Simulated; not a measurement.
# K2CdF2O6, PBE with spin-orbit coupling: a self-consistent calculation at fixed positions

Program: an electronic-structure code (development build), plane waves with its own PAW datasets. The cell is a known structure type with other elements put in, at an estimated volume. It was generated, and needn't be a real material.

## Input

Lengths are in Å, energies in eV and positions fractional. Keys for the starting density, mixing and convergence are left out.

```yaml
crystal:
  lattice:
    - [5.331052, 0.0, 0.0]
    - [-2.665526, 4.616827, 0.0]
    - [0.0, -3.077881, 5.909959]
  atoms:
    - { symbol: K, position: [0.80396, 0.60782, 0.41178] }
    - { symbol: K, position: [0.19604, 0.39218, 0.58822] }
    - { symbol: Cd, position: [0.0, 0.0, 0.0] }
    - { symbol: F, position: [0.624, 0.2479, 0.8719] }
    - { symbol: F, position: [0.376, 0.7521, 0.1281] }
    - { symbol: O, position: [0.74196, 0.01822, 0.76018] }
    - { symbol: O, position: [0.74196, 0.48392, 0.76018] }
    - { symbol: O, position: [0.27626, 0.01822, 0.76018] }
    - { symbol: O, position: [0.25804, 0.98178, 0.23982] }
    - { symbol: O, position: [0.72374, 0.98178, 0.23982] }
    - { symbol: O, position: [0.25804, 0.51608, 0.23982] }
kpoints:
  mp_grid: { grid: [4, 5, 3], shift: [0.5, 0.0, 0.0] }
magnetization:
  noncollinear: true
  spin_orbit: true
scf:
  occupations: { method: fermi_dirac }
hamiltonian:
  pseudopotentials: { kind: paw_fr }
  xc: pbe
basis:
  ecutwfc: 420
```

## Result

- Free energy: -16328.6174 eV per cell, -1484.4198 eV per atom (its zero depends on the PAW datasets)
- Energy extrapolated to zero smearing: -16328.5326 eV per cell
- Valence electrons: 88
- k-points at the start of the run: 30
- Spin: spinor wavefunctions, with every site's spin moment under 0.01 μB

Electrons near each atom are the smooth valence density's integral over a sphere (radii in Å: K 1.40, Cd 1.40, F 0.96, O 0.95). The spheres may overlap, only waves up to 11 Å⁻¹ are summed, and the values aren't ionic charges.

| Atom | Electrons |
|---|---|
| K 1 | 7.90 |
| K 2 | 7.90 |
| Cd 3 | 19.06 |
| F 4 | 6.64 |
| F 5 | 6.64 |
| O 6 | 5.48 |
| O 7 | 5.48 |
| O 8 | 5.48 |
| O 9 | 5.48 |
| O 10 | 5.48 |
| O 11 | 5.48 |

Long-wave Fourier components of the smooth valence density, as its integral over the cell times exp(-iG·r), in electrons:

| h k l | d, Å | Re | Im |
|---|---|---|---|
| 0 0 1 | 5.910 | 15.9 | 0.00 |
| 1 -1 0 | 4.468 | 9.44 | 0.00 |
| 0 1 -1 | 4.468 | 9.45 | 0.00 |
| 1 0 0 | 4.468 | 9.45 | 0.00 |
| 1 0 -1 | 4.095 | 16.2 | 0.00 |
| 0 1 0 | 4.095 | 16.2 | 0.00 |
| 1 -1 1 | 4.095 | 16.2 | 0.00 |
| 1 -1 -1 | 3.197 | -3.27 | 0.00 |
| 1 0 1 | 3.197 | -3.28 | 0.00 |
| 0 1 -2 | 3.197 | -3.28 | 0.00 |
| 0 0 2 | 2.955 | -8.28 | 0.00 |
| 0 1 1 | 2.812 | 32.6 | 0.00 |
| 1 0 -2 | 2.812 | 32.6 | 0.00 |
| 1 -1 2 | 2.812 | 32.6 | 0.00 |

This state isn't known to be the ground state.
